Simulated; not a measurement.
# SnTiPt, a composed functional: a self-consistent calculation at fixed positions

Program: an electronic-structure code (development build), plane waves with its own PAW datasets. The cell matches entry 1522660 of the Crystallography Open Database, at 1.010 times its volume per atom.

## Input

Lengths are in Å, energies in eV and positions fractional. Keys for the starting density, mixing and convergence are left out.

```yaml
crystal:
  lattice:
    - [0.0, 3.089809, 3.089809]
    - [3.089809, 0.0, 3.089809]
    - [3.089809, 3.089809, 0.0]
  atoms:
    - { symbol: Sn, position: [0.5, 0.5, 0.5] }
    - { symbol: Ti, position: [0.0, 0.0, 0.0] }
    - { symbol: Pt, position: [0.25, 0.25, 0.25] }
kpoints:
  mp_grid: { grid: [3, 3, 3], shift: [0, 0, 0] }
magnetization:
  spin_polarized: false
scf:
  occupations: { method: gaussian, width: 0.1837 }
hamiltonian:
  pseudopotentials: { kind: paw }
  xc: { preset: r2scan0, exx: 0.108 }
basis:
  ecutwfc: 500
```

## Result

The hybrid ran on the mesh above. Its free energy and density were then corrected to a 5×5×5 mesh, by adding the change that an r2SCAN run showed between the two meshes.

- Free energy: -21080.5032 eV per cell, -7026.8344 eV per atom (its zero depends on the PAW datasets)
- Valence electrons: 44
- k-points at the start of the run: 4
- Spin: not polarised

Electrons near each atom are the smooth valence density's integral over a sphere (radii in Å: Sn 1.40, Ti 1.40, Pt 1.40). The spheres may overlap, only waves up to 11 Å⁻¹ are summed, and the values aren't ionic charges.

| Atom | Electrons |
|---|---|
| Sn 1 | 12.49 |
| Ti 2 | 10.77 |
| Pt 3 | 17.35 |

Long-wave Fourier components of the smooth valence density, as the integral over the cell of the density times exp(-iG·r), in electrons:

| h k l | d, Å | Re | Im |
|---|---|---|---|
| 0 0 1 | 3.568 | -1.18 | -12.5 |
| 0 1 0 | 3.568 | -1.18 | -12.5 |
| 1 0 0 | 3.568 | -1.18 | -12.5 |
| 1 1 1 | 3.568 | -1.18 | 12.5 |
| 0 1 1 | 3.090 | 4.55 | 0.00 |
| 1 0 1 | 3.090 | 4.55 | 0.00 |
| 1 1 0 | 3.090 | 4.55 | 0.00 |
| 0 1 -1 | 2.185 | 18.4 | 0.00 |
| 1 0 -1 | 2.185 | 18.4 | 0.00 |
| 1 1 2 | 2.185 | 18.4 | 0.00 |
| 1 2 1 | 2.185 | 18.4 | 0.00 |
| 1 -1 0 | 2.185 | 18.4 | 0.00 |
| 2 1 1 | 2.185 | 18.4 | 0.00 |
| 0 1 2 | 1.863 | -0.38 | 5.41 |

This state isn't known to be the ground state.
